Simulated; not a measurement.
# SrBi2SAu, HSE06: a self-consistent calculation at fixed positions

Program: an electronic-structure code (development build), plane waves with its own PAW datasets. The cell is a crystal's, with a point defect. It was generated, and needn't be a real material.

## Input

Lengths are in Å, energies in eV and positions fractional. Keys for the starting density, mixing and convergence are left out.

```yaml
crystal:
  lattice:
    - [4.74882, -0.107201, -0.034646]
    - [-2.467249, 4.023433, -0.007889]
    - [-0.056828, -0.047751, 7.545802]
  atoms:
    - { symbol: Sr, position: [0.003855, 0.993921, 0.999301] }
    - { symbol: Bi, position: [0.328602, 0.660455, 0.620327] }
    - { symbol: Bi, position: [0.666129, 0.339466, 0.365933] }
    - { symbol: S, position: [0.34673, 0.666168, 0.254651] }
    - { symbol: Au, position: [0.66758, 0.332786, 0.749672] }
kpoints:
  mp_grid: { grid: [3, 3, 1], shift: [0, 0, 0] }
magnetization:
  spin_polarized: false
scf:
  occupations: { method: fermi_dirac }
hamiltonian:
  pseudopotentials: { kind: paw }
  xc: hse06
basis:
  ecutwfc: 420
```

## Result

The hybrid ran on the mesh above. Its free energy and density were then corrected to a 5×5×3 mesh, by adding the change that a PBE run showed between the two meshes.

- Free energy: -42403.5526 eV per cell, -8480.7105 eV per atom (its zero depends on the PAW datasets)
- Valence electrons: 65
- k-points at the start of the run: 5
- Spin: not polarised

Electrons near each atom are the smooth valence density's integral over a sphere (radii in Å: Sr 1.40, Bi 1.40, S 1.32, Au 1.40). The spheres may overlap, only waves up to 11 Å⁻¹ are summed, and the values aren't ionic charges.

| Atom | Electrons |
|---|---|
| Sr 1 | 7.96 |
| Bi 2 | 12.84 |
| Bi 3 | 12.77 |
| S 4 | 5.31 |
| Au 5 | 17.95 |

Long-wave Fourier components of the smooth valence density, as its integral over the cell times exp(-iG·r), in electrons:

| h k l | d, Å | Re | Im |
|---|---|---|---|
| 0 0 1 | 7.545 | -10.2 | 11.6 |
| 1 -1 0 | 4.157 | -12.8 | -9.63 |
| 1 0 0 | 3.992 | -13.1 | 9.04 |
| 0 1 0 | 3.966 | -13.8 | -8.92 |
| 0 0 2 | 3.772 | -12.2 | 0.15 |
| 1 -1 -1 | 3.651 | 8.88 | 4.50 |
| 1 -1 1 | 3.631 | 14.9 | -6.19 |
| 1 0 -1 | 3.557 | 14.7 | 4.80 |
| 0 1 -1 | 3.530 | 8.94 | 4.25 |
| 1 0 1 | 3.500 | 8.74 | -3.59 |
| 0 1 1 | 3.492 | 15.5 | -4.95 |
| 1 -1 -2 | 2.803 | -1.74 | 8.00 |
| 1 -1 2 | 2.785 | 23.4 | 8.35 |
| 1 0 -2 | 2.769 | 23.4 | -8.57 |

This state isn't known to be the ground state.
